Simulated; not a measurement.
# Na4I4, a composed functional: a self-consistent calculation at fixed positions

Program: an electronic-structure code (development build), plane waves with its own PAW datasets. The cell is strained, with displaced atoms. It was generated, and needn't be a real material.

## Input

Lengths are in Å, energies in eV and positions fractional. Keys for the starting density, mixing and convergence are left out.

```yaml
crystal:
  lattice:
    - [7.252488, 0.167226, 0.037448]
    - [0.167728, 7.284344, 0.111688]
    - [0.037564, 0.112862, 7.53631]
  atoms:
    - { symbol: Na, position: [0.256922, 0.261537, 0.242728] }
    - { symbol: Na, position: [0.730349, 0.749697, 0.255054] }
    - { symbol: Na, position: [0.270011, 0.745979, 0.778467] }
    - { symbol: Na, position: [0.714862, 0.225582, 0.750976] }
    - { symbol: I, position: [0.498408, 0.498728, 0.996788] }
    - { symbol: I, position: [0.499708, 0.002826, 0.512013] }
    - { symbol: I, position: [0.986932, 0.510754, 0.512731] }
    - { symbol: I, position: [0.01866, 0.020135, 0.024198] }
kpoints:
  mp_grid: { grid: [3, 3, 3], shift: [0.5, 0.0, 0.0] }
magnetization:
  spin_polarized: false
scf:
  occupations: { method: methfessel_paxton, width: 0.0202 }
  lower_state_search: "off"
hamiltonian:
  pseudopotentials: { kind: paw }
  xc: { exchange: r2scan, correlation: pbe }
basis:
  ecutwfc: 500
```

## Result

- Free energy: -36076.1693 eV per cell, -4509.5212 eV per atom (its zero depends on the PAW datasets)
- Energy extrapolated to zero smearing: -36076.1693 eV per cell
- Valence electrons: 104
- k-points at the start of the run: 14
- Spin: not polarised

Electrons near each atom are the smooth valence density's integral over a sphere (radii in Å: Na 1.40, I 1.40). The spheres may overlap, only waves up to 11 Å⁻¹ are summed, and the values aren't ionic charges.

| Atom | Electrons |
|---|---|
| Na 1 | 8.15 |
| Na 2 | 8.13 |
| Na 3 | 8.17 |
| Na 4 | 8.16 |
| I 5 | 15.16 |
| I 6 | 15.15 |
| I 7 | 15.12 |
| I 8 | 15.13 |

Long-wave Fourier components of the smooth valence density, as its integral over the cell times exp(-iG·r), in electrons:

| h k l | d, Å | Re | Im |
|---|---|---|---|
| 0 0 1 | 7.534 | 1.49 | 0.26 |
| 0 1 0 | 7.276 | 0.33 | -1.21 |
| 1 0 0 | 7.247 | -4.23 | -0.93 |
| 0 1 1 | 5.314 | -0.64 | -2.82 |
| 1 1 0 | 5.256 | -0.88 | -1.19 |
| 1 0 1 | 5.247 | -0.76 | -8.65 |
| 1 0 -1 | 5.199 | 0.01 | -1.12 |
| 0 1 -1 | 5.157 | -0.10 | -0.94 |
| 1 -1 0 | 5.021 | 0.21 | -0.42 |
| 1 1 1 | 4.369 | 50.8 | 22.3 |
| 1 1 -1 | 4.255 | 55.0 | -28.0 |
| 1 -1 -1 | 4.206 | 49.2 | 35.3 |
| 1 -1 1 | 4.151 | 50.3 | -30.2 |
| 0 0 2 | 3.767 | 19.1 | -4.40 |

This state isn't known to be the ground state.
